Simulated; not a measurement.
# Ge2Lu2Pd2, HSE06: a self-consistent calculation at fixed positions

Program: an electronic-structure code (development build), plane waves with its own PAW datasets. The cell is a known structure type with other elements put in, then strained and with its atoms displaced. It was generated, and needn't be a real material.

## Input

Lengths are in Å, energies in eV and positions fractional. Keys for the starting density, mixing and convergence are left out.

```yaml
crystal:
  lattice:
    - [4.358092, 4.8e-05, -0.000273]
    - [-2.179004, 3.773919, 0.000186]
    - [-0.000444, 9.2e-05, 7.081702]
  atoms:
    - { symbol: Ge, position: [0.366624, 0.678867, 0.297668] }
    - { symbol: Ge, position: [0.612725, 0.303267, 0.774708] }
    - { symbol: Lu, position: [0.045699, 0.034274, 0.976469] }
    - { symbol: Lu, position: [0.007452, 0.014756, 0.495224] }
    - { symbol: Pd, position: [0.337161, 0.656203, 0.70241] }
    - { symbol: Pd, position: [0.621837, 0.342358, 0.195413] }
kpoints:
  mp_grid: { grid: [3, 3, 2], shift: [0, 0, 0] }
magnetization:
  spin_polarized: false
scf:
  occupations: { method: gaussian, width: 0.0164 }
hamiltonian:
  pseudopotentials: { kind: paw }
  xc: hse06
basis:
  ecutwfc: 420
```

## Result

The hybrid ran on the mesh above. Its free energy and density were then corrected to a 5×5×3 mesh, by adding the change that a PBE run showed between the two meshes.

- Free energy: -52011.6035 eV per cell, -8668.6006 eV per atom (its zero depends on the PAW datasets)
- Valence electrons: 114
- k-points at the start of the run: 10
- Spin: not polarised

Electrons near each atom are the smooth valence density's integral over a sphere (radii in Å: Ge 1.40, Lu 1.40, Pd 1.40). The spheres may overlap, only waves up to 11 Å⁻¹ are summed, and the values aren't ionic charges.

| Atom | Electrons |
|---|---|
| Ge 1 | 13.13 |
| Ge 2 | 13.23 |
| Lu 3 | 22.87 |
| Lu 4 | 22.85 |
| Pd 5 | 17.54 |
| Pd 6 | 17.49 |

Long-wave Fourier components of the smooth valence density, as its integral over the cell times exp(-iG·r), in electrons:

| h k l | d, Å | Re | Im |
|---|---|---|---|
| 0 0 1 | 7.082 | -1.36 | 3.33 |
| 1 0 0 | 3.774 | 5.17 | -9.60 |
| 1 -1 0 | 3.774 | 22.1 | -1.63 |
| 0 1 0 | 3.774 | 14.7 | -6.48 |
| 0 0 2 | 3.541 | -3.23 | 0.10 |
| 1 0 -1 | 3.331 | -6.67 | 2.00 |
| 1 -1 -1 | 3.331 | 5.09 | -13.2 |
| 0 1 1 | 3.331 | -1.01 | -10.3 |
| 1 0 1 | 3.331 | 4.13 | 8.34 |
| 0 1 -1 | 3.330 | 1.05 | -15.9 |
| 1 -1 1 | 3.330 | -2.79 | -14.7 |
| 1 -1 -2 | 2.582 | 44.1 | -5.28 |
| 1 0 -2 | 2.582 | 48.2 | -10.8 |
| 0 1 2 | 2.582 | 43.5 | 5.41 |

This state isn't known to be the ground state.
